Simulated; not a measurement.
# Ni6Te6, a composed functional: a self-consistent calculation at fixed positions

Program: an electronic-structure code (development build), plane waves with its own PAW datasets. The cell is a known structure type with other elements put in, at an estimated volume. It was generated, and needn't be a real material.

## Input

Lengths are in Å, energies in eV and positions fractional. Keys for the starting density, mixing and convergence are left out.

```yaml
crystal:
  lattice:
    - [5.981079, 3.45319, 0.0]
    - [5.981079, -3.45319, 0.0]
    - [0.0, 0.0, -5.546524]
  atoms:
    - { symbol: Ni, position: [0.0029, 0.9971, 0.0011] }
    - { symbol: Ni, position: [0.9971, 0.0029, 0.5011] }
    - { symbol: Ni, position: [0.3263, 0.3403, 0.9994] }
    - { symbol: Ni, position: [0.6737, 0.6597, 0.4994] }
    - { symbol: Ni, position: [0.6597, 0.6737, 0.9994] }
    - { symbol: Ni, position: [0.3403, 0.3263, 0.4994] }
    - { symbol: Te, position: [0.3333, 0.6667, 0.2581] }
    - { symbol: Te, position: [0.6667, 0.3333, 0.7581] }
    - { symbol: Te, position: [0.6666, 0.0, 0.2459] }
    - { symbol: Te, position: [0.3334, 0.0, 0.7459] }
    - { symbol: Te, position: [0.0, 0.3334, 0.2459] }
    - { symbol: Te, position: [0.0, 0.6666, 0.7459] }
kpoints:
  mp_grid: { grid: [3, 3, 3], shift: [0.0, 0.0, 0.0] }
magnetization:
  spin_polarized: false
scf:
  occupations: { method: fermi_dirac }
  lower_state_search: "off"
hamiltonian:
  pseudopotentials: { kind: paw }
  xc: { exchange: { rpbe: 0.21, pbe: 0.79 }, correlation: pbe }
basis:
  ecutwfc: 420
```

## Result

- Free energy: -76937.5194 eV per cell, -6411.4599 eV per atom (its zero depends on the PAW datasets)
- Energy extrapolated to zero smearing: -76937.3705 eV per cell
- Valence electrons: 204
- k-points at the start of the run: 8
- Spin: not polarised

Electrons near each atom are the smooth valence density's integral over a sphere (radii in Å: Ni 1.38, Te 1.40). The spheres may overlap, only waves up to 11 Å⁻¹ are summed, and the values aren't ionic charges.

| Atom | Electrons |
|---|---|
| Ni 1 | 17.59 |
| Ni 2 | 17.59 |
| Ni 3 | 17.58 |
| Ni 4 | 17.58 |
| Ni 5 | 17.58 |
| Ni 6 | 17.58 |
| Te 7 | 14.15 |
| Te 8 | 14.15 |
| Te 9 | 14.15 |
| Te 10 | 14.15 |
| Te 11 | 14.15 |
| Te 12 | 14.15 |

Long-wave Fourier components of the smooth valence density, as its integral over the cell times exp(-iG·r), in electrons:

| h k l | d, Å | Re | Im |
|---|---|---|---|
| 0 1 0 | 5.981 | 0.03 | 0.00 |
| 1 0 0 | 5.981 | 0.03 | 0.00 |
| 1 1 0 | 5.981 | -0.04 | 0.00 |
| 0 1 1 | 4.067 | -0.01 | 0.37 |
| 0 1 -1 | 4.067 | 0.01 | 0.37 |
| 1 0 1 | 4.067 | 0.01 | -0.37 |
| 1 0 -1 | 4.067 | -0.01 | -0.37 |
| 1 -1 0 | 3.453 | 55.2 | 0.00 |
| 1 2 0 | 3.453 | 55.5 | 0.00 |
| 2 1 0 | 3.453 | 55.5 | 0.00 |
| 0 2 0 | 2.990 | 0.07 | 0.00 |
| 2 0 0 | 2.990 | 0.07 | 0.00 |
| 2 2 0 | 2.990 | 0.07 | 0.00 |
| 1 -1 1 | 2.932 | 47.5 | 3.79 |

This state isn't known to be the ground state.
